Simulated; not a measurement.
# Al2O4Cu2, r2SCAN +U: a self-consistent calculation at fixed positions

Program: an electronic-structure code (development build), plane waves with its own PAW datasets. The cell matches entry 1537362 of the Crystallography Open Database, at 1.035 times its volume per atom.

## Input

Lengths are in Å, energies in eV and positions fractional. Keys for the starting density, mixing and convergence are left out.

```yaml
crystal:
  lattice:
    - [0.703043, -2.80931, 0.0]
    - [-0.703043, -0.175948, 4.963282]
    - [5.261361, 1.316681, 2.481641]
  atoms:
    - { symbol: Al, position: [0.0, 0.5, 0.5] }
    - { symbol: Al, position: [0.5, 0.0, 0.5] }
    - { symbol: O, position: [0.0, 0.88, 0.36] }
    - { symbol: O, position: [0.5, 0.38, 0.36] }
    - { symbol: O, position: [0.0, 0.12, 0.64] }
    - { symbol: O, position: [0.5, 0.62, 0.64] }
    - { symbol: Cu, position: [0.0, 0.0, 0.0] }
    - { symbol: Cu, position: [0.5, 0.5, 0.0] }
kpoints:
  mp_grid: { grid: [6, 4, 3], shift: [0.5, 0.0, 0.5] }
magnetization:
  spin_polarized: true
scf:
  occupations: { method: fermi_dirac }
hamiltonian:
  pseudopotentials: { kind: paw }
  xc: r2scan
  hubbard:
    projectors: atomic
    sites:
      - { species: Cu, l: d, u_eff: 5.17 }
      - { species: O, l: p, u_eff: 3.34 }
    double_counting: amf
basis:
  ecutwfc: 500
```

## Result

- Free energy: -16623.8274 eV per cell, -2077.9784 eV per atom (its zero depends on the PAW datasets)
- Energy extrapolated to zero smearing: -16623.8274 eV per cell
- Valence electrons: 68
- k-points at the start of the run: 21
- Spin: collinear, with every site's spin moment under 0.01 μB

Electrons near each atom are the smooth valence density's integral over a sphere (radii in Å: Al 1.40, O 0.95, Cu 1.40). The spheres may overlap, only waves up to 11 Å⁻¹ are summed, and the values aren't ionic charges.

| Atom | Electrons |
|---|---|
| Al 1 | 4.48 |
| Al 2 | 4.48 |
| O 3 | 5.93 |
| O 4 | 5.93 |
| O 5 | 5.93 |
| O 6 | 5.93 |
| Cu 7 | 18.35 |
| Cu 8 | 18.35 |

Long-wave Fourier components of the smooth valence density, as its integral over the cell times exp(-iG·r), in electrons:

| h k l | d, Å | Re | Im |
|---|---|---|---|
| 0 0 1 | 5.725 | 16.9 | 0.00 |
| 0 0 2 | 2.863 | 26.1 | 0.00 |
| 1 1 0 | 2.482 | 37.6 | 0.00 |
| 1 -1 0 | 2.482 | 37.6 | 0.00 |
| 0 2 1 | 2.482 | 37.6 | 0.00 |
| 1 1 1 | 2.407 | 27.1 | 0.00 |
| 1 -1 -1 | 2.407 | 27.1 | 0.00 |
| 0 2 0 | 2.407 | 27.1 | 0.00 |
| 1 1 -1 | 2.166 | 10.6 | 0.00 |
| 1 -1 1 | 2.166 | 10.6 | 0.00 |
| 0 2 2 | 2.166 | 10.6 | 0.00 |
| 1 1 2 | 2.026 | 13.1 | 0.00 |
| 1 -1 -2 | 2.026 | 13.1 | 0.00 |
| 0 2 -1 | 2.026 | 13.1 | 0.00 |

This state isn't known to be the ground state.
